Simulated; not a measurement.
# Ba2Y2Ag2Te6, r2SCAN: a self-consistent calculation at fixed positions

Program: an electronic-structure code (development build), plane waves with its own PAW datasets. The cell matches entry 1509226 of the Crystallography Open Database, at 0.985 times its volume per atom.

## Input

Lengths are in Å, energies in eV and positions fractional. Keys for the starting density, mixing and convergence are left out.

```yaml
crystal:
  lattice:
    - [4.454286, 0.0, 0.0]
    - [2.227143, -7.389819, 0.0]
    - [0.0, 0.0, -11.277731]
  atoms:
    - { symbol: Ba, position: [0.75483, 0.49034, 0.75] }
    - { symbol: Ba, position: [0.24517, 0.50966, 0.25] }
    - { symbol: "Y", position: [0.0, 0.0, 0.0] }
    - { symbol: "Y", position: [0.0, 0.0, 0.5] }
    - { symbol: Ag, position: [0.46833, 0.06334, 0.75] }
    - { symbol: Ag, position: [0.53167, 0.93666, 0.25] }
    - { symbol: Te, position: [0.36053, 0.27894, 0.94967] }
    - { symbol: Te, position: [0.63947, 0.72106, 0.44967] }
    - { symbol: Te, position: [0.63947, 0.72106, 0.05033] }
    - { symbol: Te, position: [0.36053, 0.27894, 0.55033] }
    - { symbol: Te, position: [0.07954, 0.84092, 0.75] }
    - { symbol: Te, position: [0.92046, 0.15908, 0.25] }
kpoints:
  mp_grid: { grid: [4, 3, 2], shift: [0.5, 0.5, 0.5] }
magnetization:
  spin_polarized: false
scf:
  occupations: { method: fermi_dirac }
  lower_state_search: "off"
hamiltonian:
  pseudopotentials: { kind: paw }
  xc: r2scan
basis:
  ecutwfc: 500
```

## Result

- Free energy: -76843.0256 eV per cell, -6403.5855 eV per atom (its zero depends on the PAW datasets)
- Energy extrapolated to zero smearing: -76843.0255 eV per cell
- Valence electrons: 176
- k-points at the start of the run: 6
- Spin: not polarised

Electrons near each atom are the smooth valence density's integral over a sphere (radii in Å: Ba 1.40, Y 1.40, Ag 1.40, Te 1.40). The spheres may overlap, only waves up to 11 Å⁻¹ are summed, and the values aren't ionic charges.

| Atom | Electrons |
|---|---|
| Ba 1 | 7.34 |
| Ba 2 | 7.34 |
| Y 3 | 8.75 |
| Y 4 | 8.75 |
| Ag 5 | 18.14 |
| Ag 6 | 18.14 |
| Te 7 | 14.25 |
| Te 8 | 14.25 |
| Te 9 | 14.25 |
| Te 10 | 14.25 |
| Te 11 | 14.30 |
| Te 12 | 14.30 |

Long-wave Fourier components of the smooth valence density, as its integral over the cell times exp(-iG·r), in electrons:

| h k l | d, Å | Re | Im |
|---|---|---|---|
| 0 1 0 | 7.390 | 40.3 | 0.00 |
| 0 1 1 | 6.181 | 7.75 | 0.00 |
| 0 1 -1 | 6.181 | -7.75 | 0.00 |
| 0 0 2 | 5.639 | -13.8 | 0.00 |
| 0 1 2 | 4.483 | -23.1 | 0.00 |
| 0 1 -2 | 4.483 | -23.1 | 0.00 |
| 1 0 0 | 4.265 | -25.2 | 0.00 |
| 1 1 0 | 4.265 | -25.2 | 0.00 |
| 1 0 1 | 3.989 | 18.0 | 0.00 |
| 1 0 -1 | 3.989 | -18.0 | 0.00 |
| 1 1 1 | 3.989 | -18.0 | 0.00 |
| 1 1 -1 | 3.989 | 18.0 | 0.00 |
| 0 2 0 | 3.695 | -8.66 | 0.00 |
| 0 2 1 | 3.511 | -5.37 | 0.00 |

This state isn't known to be the ground state.
